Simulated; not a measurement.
# VNi3N, LDA: a self-consistent calculation at fixed positions

Program: an electronic-structure code (development build), plane waves with its own PAW datasets. The cell is a known structure type with other elements put in, at an estimated volume. It was generated, and needn't be a real material.

## Input

Lengths are in Å, energies in eV and positions fractional. Keys for the starting density, mixing and convergence are left out.

```yaml
crystal:
  lattice:
    - [3.614919, 0.0, 0.0]
    - [0.0, 3.614919, 0.0]
    - [0.0, 0.0, 3.614919]
  atoms:
    - { symbol: V, position: [0.0, 0.0, 0.0] }
    - { symbol: Ni, position: [0.0, 0.5, 0.5] }
    - { symbol: Ni, position: [0.5, 0.0, 0.5] }
    - { symbol: Ni, position: [0.5, 0.5, 0.0] }
    - { symbol: "N", position: [0.5, 0.5, 0.5] }
kpoints:
  mp_grid: { grid: [5, 5, 5], shift: [0.0, 0.0, 0.0] }
magnetization:
  spin_polarized: true
  magnetic_field: -37.29
scf:
  occupations: { method: cold, width: 0.1475 }
hamiltonian:
  pseudopotentials: { kind: paw }
  xc: lda
basis:
  ecutwfc: 420
```

## Result

- Free energy: -20553.9375 eV per cell, -4110.7875 eV per atom (its zero depends on the PAW datasets)
- Energy extrapolated to zero smearing: -20553.9442 eV per cell
- Valence electrons: 72
- k-points at the start of the run: 10
- Spin: collinear
- Total spin moment of the cell: about -2.5 μB

Electrons near each atom are the smooth valence density's integral over a sphere (radii in Å: V 1.40, Ni 1.38, N 1.02). The spheres may overlap, only waves up to 11 Å⁻¹ are summed, and the values aren't ionic charges. The spin moments are the program's own, from other spheres that don't overlap.

| Atom | Electrons | Spin moment, μB |
|---|---|---|
| V 1 | 12.50 | -1.63 |
| Ni 2 | 18.95 | -0.15 |
| Ni 3 | 18.95 | -0.15 |
| Ni 4 | 18.95 | -0.15 |
| N 5 | 5.47 | -0.05 |

Long-wave Fourier components of the smooth valence density, as its integral over the cell times exp(-iG·r), in electrons:

| h k l | d, Å | Re | Im |
|---|---|---|---|
| 0 0 1 | 3.615 | -9.02 | 0.00 |
| 0 1 0 | 3.615 | -9.02 | 0.00 |
| 1 0 0 | 3.615 | -9.02 | 0.00 |
| 0 1 1 | 2.556 | -2.35 | 0.00 |
| 0 1 -1 | 2.556 | -2.35 | 0.00 |
| 1 0 1 | 2.556 | -2.35 | 0.00 |
| 1 0 -1 | 2.556 | -2.35 | 0.00 |
| 1 1 0 | 2.556 | -2.35 | 0.00 |
| 1 -1 0 | 2.556 | -2.35 | 0.00 |
| 1 1 1 | 2.087 | 36.2 | 0.00 |
| 1 1 -1 | 2.087 | 36.2 | 0.00 |
| 1 -1 1 | 2.087 | 36.2 | 0.00 |
| 1 -1 -1 | 2.087 | 36.2 | 0.00 |
| 0 0 2 | 1.808 | 35.4 | 0.00 |

This state isn't known to be the ground state.
